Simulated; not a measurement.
# Fe5Gd, PBE: a self-consistent calculation at fixed positions

Program: an electronic-structure code (development build), plane waves with its own PAW datasets. The cell matches entry 1524999 of the Crystallography Open Database, at 0.979 times its volume per atom.

## Input

Lengths are in Å, energies in eV and positions fractional. Keys for the starting density, mixing and convergence are left out.

```yaml
crystal:
  lattice:
    - [2.442443, 4.23043, 0.0]
    - [-2.442443, 4.23043, 0.0]
    - [0.0, 0.0, 4.080666]
  atoms:
    - { symbol: Fe, position: [0.5, 0.5, 0.5] }
    - { symbol: Fe, position: [0.5, 0.0, 0.5] }
    - { symbol: Fe, position: [0.0, 0.5, 0.5] }
    - { symbol: Fe, position: [0.3333, 0.3334, 0.0] }
    - { symbol: Fe, position: [0.6666, 0.6667, 0.0] }
    - { symbol: Gd, position: [0.0, 0.0, 0.0] }
kpoints:
  mp_grid: { grid: [4, 4, 5], shift: [0.0, 0.0, 0.5] }
magnetization:
  spin_polarized: false
scf:
  occupations: { method: fermi_dirac }
  lower_state_search: "off"
hamiltonian:
  pseudopotentials: { kind: paw }
  xc: pbe
basis:
  ecutwfc: 420
```

## Result

- Free energy: -31726.4379 eV per cell, -5287.7396 eV per atom (its zero depends on the PAW datasets)
- Energy extrapolated to zero smearing: -31725.8951 eV per cell
- Valence electrons: 98
- k-points at the start of the run: 21
- Spin: not polarised

Electrons near each atom are the smooth valence density's integral over a sphere (radii in Å: Fe 1.40, Gd 1.40). The spheres may overlap, only waves up to 11 Å⁻¹ are summed, and the values aren't ionic charges.

| Atom | Electrons |
|---|---|
| Fe 1 | 15.99 |
| Fe 2 | 15.99 |
| Fe 3 | 15.99 |
| Fe 4 | 15.94 |
| Fe 5 | 15.94 |
| Gd 6 | 15.99 |

Long-wave Fourier components of the smooth valence density, as its integral over the cell times exp(-iG·r), in electrons:

| h k l | d, Å | Re | Im |
|---|---|---|---|
| 0 1 0 | 4.230 | -13.4 | 0.00 |
| 1 0 0 | 4.230 | -13.4 | 0.00 |
| 1 1 0 | 4.230 | -13.4 | 0.00 |
| 0 0 1 | 4.081 | -0.09 | 0.00 |
| 0 1 1 | 2.937 | 10.3 | 0.00 |
| 0 1 -1 | 2.937 | 10.3 | 0.00 |
| 1 0 1 | 2.937 | 10.3 | 0.00 |
| 1 0 -1 | 2.937 | 10.3 | 0.00 |
| 1 1 1 | 2.937 | 10.3 | 0.00 |
| 1 1 -1 | 2.937 | 10.3 | 0.00 |
| 1 -1 0 | 2.442 | 18.5 | 0.01 |
| 1 2 0 | 2.442 | 18.5 | -0.01 |
| 2 1 0 | 2.442 | 18.5 | 0.01 |
| 0 2 0 | 2.115 | 24.7 | 0.01 |

This state isn't known to be the ground state.
